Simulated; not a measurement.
# CuF4, PBE0: a self-consistent calculation at fixed positions

Program: an electronic-structure code (development build), plane waves with its own PAW datasets. The cell is a known structure type with other elements put in, at an estimated volume. It was generated, and needn't be a real material.

## Input

Lengths are in Å, energies in eV and positions fractional. Keys for the starting density, mixing and convergence are left out.

```yaml
crystal:
  lattice:
    - [0.0, 3.76736335, 0.0]
    - [3.76736335, 0.0, 0.0]
    - [1.88368217, 1.88368217, -3.68829576]
  atoms:
    - { symbol: Cu, position: [0.0, 0.0, 0.0], spin: 1.0 }
    - { symbol: F, position: [0.237, 0.237, 0.526] }
    - { symbol: F, position: [0.763, 0.763, 0.474] }
    - { symbol: F, position: [0.5, 0.0, 0.0] }
    - { symbol: F, position: [0.0, 0.5, 0.0] }
kpoints:
  mp_grid: { grid: [3, 3, 3], shift: [0, 0, 0] }
magnetization:
  spin_polarized: true
scf:
  occupations: { method: fermi_dirac }
hamiltonian:
  pseudopotentials: { kind: paw }
  xc: pbe0
basis:
  ecutwfc: 420
```

## Result

The hybrid ran on the mesh above. Its free energy and density were then corrected to a 5×5×5 mesh, by adding the change that a PBE run showed between the two meshes.

- Free energy: -9849.2492 eV per cell, -1969.8498 eV per atom (its zero depends on the PAW datasets)
- Valence electrons: 47
- Spin: collinear
- Total spin moment of the cell: about -0.4 μB

Electrons near each atom are the smooth valence density's integral over a sphere (radii in Å: Cu 1.40, F 0.96). The spheres may overlap, only waves up to 11 Å⁻¹ are summed, and the values aren't ionic charges. The spin moments are the program's own, from other spheres that don't overlap.

| Atom | Electrons | Spin moment, μB |
|---|---|---|
| Cu 1 | 20.14 | 0.01 |
| F 2 | 6.62 | -0.06 |
| F 3 | 6.62 | -0.06 |
| F 4 | 6.67 | 0.00 |
| F 5 | 6.67 | 0.00 |

Long-wave Fourier components of the smooth valence density, as its integral over the cell times exp(-iG·r), in electrons:

| h k l | d, Å | Re | Im |
|---|---|---|---|
| 0 0 1 | 3.688 | 15.4 | 0.00 |
| 0 1 0 | 3.355 | 15.7 | 0.00 |
| 1 0 0 | 3.355 | 15.7 | 0.00 |
| 0 1 1 | 3.355 | 15.7 | 0.00 |
| 1 0 1 | 3.355 | 15.7 | 0.00 |
| 1 1 1 | 2.664 | 13.3 | 0.00 |
| 1 -1 0 | 2.664 | 13.3 | 0.00 |
| 1 1 2 | 2.159 | -5.06 | 0.00 |
| 1 -1 1 | 2.159 | -5.08 | 0.00 |
| 1 -1 -1 | 2.159 | -5.08 | 0.00 |
| 1 1 0 | 2.159 | -5.06 | 0.00 |
| 0 1 2 | 2.059 | 9.42 | 0.00 |
| 0 1 -1 | 2.059 | 9.42 | 0.00 |
| 1 0 2 | 2.059 | 9.42 | 0.00 |

This state isn't known to be the ground state.
